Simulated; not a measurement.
# S2Mg2, B3LYP: a self-consistent calculation at fixed positions

Program: an electronic-structure code (development build), plane waves with its own PAW datasets. The cell is strained, with displaced atoms. It was generated, and needn't be a real material.

## Input

Lengths are in Å, energies in eV and positions fractional. Keys for the starting density, mixing and convergence are left out.

```yaml
crystal:
  lattice:
    - [-5.182745, 2.599597, 2.698203]
    - [2.552343, 0.019871, 2.600273]
    - [2.573656, 2.565606, -0.001442]
  atoms:
    - { symbol: S, position: [0.268396, 0.739613, 0.76823] }
    - { symbol: S, position: [0.772182, 0.281476, 0.266747] }
    - { symbol: Mg, position: [0.95449, 0.932395, 0.03498] }
    - { symbol: Mg, position: [0.517891, 0.562593, 0.47359] }
kpoints:
  mp_grid: { grid: [2, 4, 4], shift: [0, 0, 0] }
magnetization:
  spin_polarized: false
scf:
  occupations: { method: methfessel_paxton, width: 0.1114 }
hamiltonian:
  pseudopotentials: { kind: paw }
  xc: b3lyp
basis:
  ecutwfc: 420
```

## Result

The hybrid ran on the mesh above. Its free energy and density were then corrected to a 3×6×6 mesh, by adding the change that a BLYP run showed between the two meshes.

- Free energy: -5673.9821 eV per cell, -1418.4955 eV per atom (its zero depends on the PAW datasets)
- Valence electrons: 32
- k-points at the start of the run: 20
- Spin: not polarised

Electrons near each atom are the smooth valence density's integral over a sphere (radii in Å: S 1.32, Mg 1.40). The spheres may overlap, only waves up to 11 Å⁻¹ are summed, and the values aren't ionic charges.

| Atom | Electrons |
|---|---|
| S 1 | 5.46 |
| S 2 | 5.66 |
| Mg 3 | 9.19 |
| Mg 4 | 9.02 |

Long-wave Fourier components of the smooth valence density, as its integral over the cell times exp(-iG·r), in electrons:

| h k l | d, Å | Re | Im |
|---|---|---|---|
| 1 0 0 | 6.061 | -0.21 | 3.32 |
| 0 1 0 | 3.123 | -0.89 | 5.77 |
| 1 -1 -1 | 3.099 | 0.71 | -0.24 |
| 0 0 1 | 3.093 | -0.04 | -2.79 |
| 2 0 0 | 3.030 | 7.47 | 3.78 |
| 1 0 -1 | 2.989 | 7.48 | 1.61 |
| 0 1 1 | 2.987 | 8.45 | 0.85 |
| 1 -1 0 | 2.957 | 8.41 | 1.32 |
| 1 1 0 | 2.624 | 14.9 | 0.31 |
| 2 -1 -1 | 2.577 | 16.7 | 2.10 |
| 1 0 1 | 2.569 | 17.0 | -0.12 |
| 2 0 -1 | 2.398 | -1.54 | 6.98 |
| 1 1 1 | 2.394 | -0.87 | 5.25 |
| 2 -1 0 | 2.353 | 0.37 | -0.29 |

This state isn't known to be the ground state.
